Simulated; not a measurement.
# Co3Cr4S8, a composed functional: a self-consistent calculation at fixed positions

Program: an electronic-structure code (development build), plane waves with its own PAW datasets. The cell is a crystal's, with a point defect. It was generated, and needn't be a real material.

## Input

Lengths are in Å, energies in eV and positions fractional. Keys for the starting density, mixing and convergence are left out.

```yaml
crystal:
  lattice:
    - [0.004083, 5.412272, 5.123428]
    - [5.057523, 0.089496, 5.038015]
    - [4.974767, 5.244103, 0.172252]
  atoms:
    - { symbol: Co, position: [0.118333, 0.127095, 0.131304] }
    - { symbol: Co, position: [0.871922, 0.87907, 0.866206] }
    - { symbol: Cr, position: [0.499061, 0.505476, 0.497409] }
    - { symbol: Cr, position: [0.992899, 0.497765, 0.491418] }
    - { symbol: Cr, position: [0.489222, 0.49783, 0.995581] }
    - { symbol: Cr, position: [0.504871, 0.997209, 0.498313] }
    - { symbol: S, position: [0.258013, 0.265537, 0.254694] }
    - { symbol: S, position: [0.273292, 0.739082, 0.753759] }
    - { symbol: S, position: [0.263877, 0.256889, 0.724565] }
    - { symbol: S, position: [0.74831, 0.281442, 0.728679] }
    - { symbol: S, position: [0.723374, 0.255093, 0.260236] }
    - { symbol: S, position: [0.734306, 0.739104, 0.744535] }
    - { symbol: S, position: [0.255554, 0.7166, 0.262336] }
    - { symbol: S, position: [0.740004, 0.745576, 0.277874] }
    - { symbol: Co, position: [0.879357, 0.504028, 0.04164] }
kpoints:
  mp_grid: { grid: [3, 3, 3], shift: [0.5, 0.0, 0.5] }
magnetization:
  spin_polarized: false
scf:
  occupations: { method: fermi_dirac }
  lower_state_search: "off"
hamiltonian:
  pseudopotentials: { kind: paw }
  xc: { exchange: { rpbe: 0.29, b88: 0.71 }, correlation: pbe }
total_charge: -2
basis:
  ecutwfc: 420
```

## Result

- Free energy: -36160.1551 eV per cell, -2410.6770 eV per atom (its zero depends on the PAW datasets)
- Energy extrapolated to zero smearing: -36159.6416 eV per cell
- Valence electrons: 157
- k-points at the start of the run: 14
- Spin: not polarised

Electrons near each atom are the smooth valence density's integral over a sphere (radii in Å: Co 1.39, Cr 1.40, S 1.32). The spheres may overlap, only waves up to 11 Å⁻¹ are summed, and the values aren't ionic charges.

| Atom | Electrons |
|---|---|
| Co 1 | 16.68 |
| Co 2 | 16.72 |
| Cr 3 | 13.38 |
| Cr 4 | 13.48 |
| Cr 5 | 13.50 |
| Cr 6 | 13.43 |
| S 7 | 5.47 |
| S 8 | 5.42 |
| S 9 | 5.41 |
| S 10 | 5.48 |
| S 11 | 5.70 |
| S 12 | 5.49 |
| S 13 | 5.42 |
| S 14 | 5.51 |
| Co 15 | 17.02 |

Long-wave Fourier components of the smooth valence density, as its integral over the cell times exp(-iG·r), in electrons:

| h k l | d, Å | Re | Im |
|---|---|---|---|
| 1 1 1 | 5.981 | -7.94 | -4.61 |
| 1 0 0 | 5.969 | 5.60 | 11.3 |
| 0 1 0 | 5.846 | -21.7 | 0.26 |
| 0 0 1 | 5.718 | 8.11 | -4.48 |
| 1 0 1 | 5.278 | 12.4 | 4.01 |
| 0 1 1 | 5.013 | -15.7 | 4.56 |
| 1 1 0 | 4.989 | -10.7 | -9.67 |
| 2 1 1 | 3.720 | -32.6 | -13.9 |
| 1 -1 0 | 3.664 | 17.9 | -6.71 |
| 1 1 2 | 3.606 | -40.8 | -3.98 |
| 1 2 1 | 3.568 | -15.2 | 3.37 |
| 0 1 -1 | 3.538 | 14.2 | -4.36 |
| 1 0 -1 | 3.505 | 34.3 | 10.9 |
| 2 0 1 | 3.205 | -33.9 | 11.6 |

This state isn't known to be the ground state.
